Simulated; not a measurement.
# NaScF2, PBE: a self-consistent calculation at fixed positions

Program: an electronic-structure code (development build), plane waves with its own PAW datasets. The cell is a known structure type with other elements put in, at an estimated volume. It was generated, and needn't be a real material.

## Input

Lengths are in Å, energies in eV and positions fractional. Keys for the starting density, mixing and convergence are left out.

```yaml
crystal:
  lattice:
    - [1.718266, 2.97612, 0.0]
    - [-1.718266, 2.97612, 0.0]
    - [-1.718266, 0.992037, 5.617036]
  atoms:
    - { symbol: Na, position: [0.5, 0.0, 0.5] }
    - { symbol: Sc, position: [0.0, 0.0, 0.0] }
    - { symbol: F, position: [0.264, 0.472, 0.792] }
    - { symbol: F, position: [0.736, 0.528, 0.208] }
kpoints:
  mp_grid: { grid: [6, 6, 3], shift: [0.0, 0.0, 0.0] }
magnetization:
  spin_polarized: false
scf:
  occupations: { method: cold, width: 0.0488 }
  lower_state_search: "off"
hamiltonian:
  pseudopotentials: { kind: paw }
  xc: pbe
basis:
  ecutwfc: 420
```

## Result

- Free energy: -5241.9160 eV per cell, -1310.4790 eV per atom (its zero depends on the PAW datasets)
- Energy extrapolated to zero smearing: -5241.9155 eV per cell
- Valence electrons: 34
- k-points at the start of the run: 34
- Spin: not polarised

Electrons near each atom are the smooth valence density's integral over a sphere (radii in Å: Na 1.40, Sc 1.40, F 0.96). The spheres may overlap, only waves up to 11 Å⁻¹ are summed, and the values aren't ionic charges.

| Atom | Electrons |
|---|---|
| Na 1 | 8.33 |
| Sc 2 | 9.63 |
| F 3 | 6.70 |
| F 4 | 6.70 |

Long-wave Fourier components of the smooth valence density, as its integral over the cell times exp(-iG·r), in electrons:

| h k l | d, Å | Re | Im |
|---|---|---|---|
| 0 0 1 | 5.617 | 4.43 | 0.00 |
| 0 1 1 | 2.931 | -1.27 | 0.00 |
| 1 0 0 | 2.931 | -1.27 | 0.00 |
| 1 1 0 | 2.931 | -1.27 | 0.00 |
| 0 0 2 | 2.808 | 3.37 | 0.00 |
| 1 1 1 | 2.806 | 2.15 | 0.00 |
| 0 1 0 | 2.806 | 2.15 | 0.00 |
| 1 0 -1 | 2.806 | 2.15 | 0.00 |
| 1 1 -1 | 2.431 | 20.2 | 0.00 |
| 0 1 2 | 2.431 | 20.2 | 0.00 |
| 1 0 1 | 2.431 | 20.2 | 0.00 |
| 1 1 2 | 2.231 | -4.69 | 0.00 |
| 0 1 -1 | 2.231 | -4.69 | 0.00 |
| 1 0 -2 | 2.231 | -4.69 | 0.00 |

This state isn't known to be the ground state.
